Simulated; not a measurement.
# As4H11, PBE: a self-consistent calculation at fixed positions

Program: an electronic-structure code (development build), plane waves with its own PAW datasets. The cell is a crystal's, with a point defect. It was generated, and needn't be a real material.

## Input

Lengths are in Å, energies in eV and positions fractional. Keys for the starting density, mixing and convergence are left out.

```yaml
crystal:
  lattice:
    - [6.514524, 0.001784, 0.009529]
    - [0.001784, 6.731197, 0.007138]
    - [0.009529, 0.007138, 6.541789]
  atoms:
    - { symbol: As, position: [0.252744, 0.248393, 0.247068] }
    - { symbol: As, position: [0.254855, 0.74892, 0.752859] }
    - { symbol: As, position: [0.746503, 0.758798, 0.254263] }
    - { symbol: As, position: [0.753987, 0.253198, 0.743127] }
    - { symbol: H, position: [0.186115, 0.501369, 0.997308] }
    - { symbol: H, position: [0.000765, 0.6885, 0.496306] }
    - { symbol: H, position: [0.813844, 0.499607, 0.005821] }
    - { symbol: H, position: [0.991372, 0.330017, 0.495758] }
    - { symbol: H, position: [0.004624, 0.179859, 0.504745] }
    - { symbol: H, position: [0.494584, 0.000237, 0.684146] }
    - { symbol: H, position: [0.997902, 0.812639, 0.5066] }
    - { symbol: H, position: [0.510599, 0.994077, 0.321731] }
    - { symbol: H, position: [0.316893, 0.4971, 0.992884] }
    - { symbol: H, position: [0.684744, 0.501755, 0.011788] }
    - { symbol: H, position: [0.502558, 0.000805, 0.817448] }
kpoints:
  mp_grid: { grid: [3, 3, 3], shift: [0.0, 0.0, 0.0] }
magnetization:
  spin_polarized: false
scf:
  occupations: { method: tetrahedron }
  lower_state_search: "off"
hamiltonian:
  pseudopotentials: { kind: paw }
  xc: pbe
basis:
  ecutwfc: 420
```

## Result

- Free energy: -19584.2435 eV per cell, -1305.6162 eV per atom (its zero depends on the PAW datasets)
- Valence electrons: 71
- k-points at the start of the run: 14
- Spin: not polarised

Electrons near each atom are the smooth valence density's integral over a sphere (radii in Å: As 1.40, H 0.66). The spheres may overlap, only waves up to 11 Å⁻¹ are summed, and the values aren't ionic charges.

| Atom | Electrons |
|---|---|
| As 1 | 13.47 |
| As 2 | 13.50 |
| As 3 | 13.47 |
| As 4 | 13.50 |
| H 5 | 0.68 |
| H 6 | 0.68 |
| H 7 | 0.69 |
| H 8 | 0.57 |
| H 9 | 0.57 |
| H 10 | 0.66 |
| H 11 | 0.69 |
| H 12 | 0.48 |
| H 13 | 0.68 |
| H 14 | 0.69 |
| H 15 | 0.66 |

Long-wave Fourier components of the smooth valence density, as its integral over the cell times exp(-iG·r), in electrons:

| h k l | d, Å | Re | Im |
|---|---|---|---|
| 0 1 0 | 6.731 | -0.34 | 0.08 |
| 0 0 1 | 6.542 | -0.86 | 0.74 |
| 1 0 0 | 6.514 | 0.19 | 0.09 |
| 0 1 1 | 4.696 | -3.33 | -0.27 |
| 0 1 -1 | 4.686 | -3.27 | 0.50 |
| 1 1 0 | 4.682 | -2.26 | -0.32 |
| 1 -1 0 | 4.680 | -2.36 | 1.11 |
| 1 0 1 | 4.623 | -2.45 | -1.59 |
| 1 0 -1 | 4.609 | -2.78 | -1.10 |
| 1 1 1 | 3.814 | 1.32 | 44.8 |
| 1 -1 1 | 3.807 | 0.66 | -45.9 |
| 1 -1 -1 | 3.805 | 0.53 | 45.9 |
| 1 1 -1 | 3.801 | -0.98 | -44.8 |
| 0 2 0 | 3.366 | -39.6 | 1.35 |

This state isn't known to be the ground state.
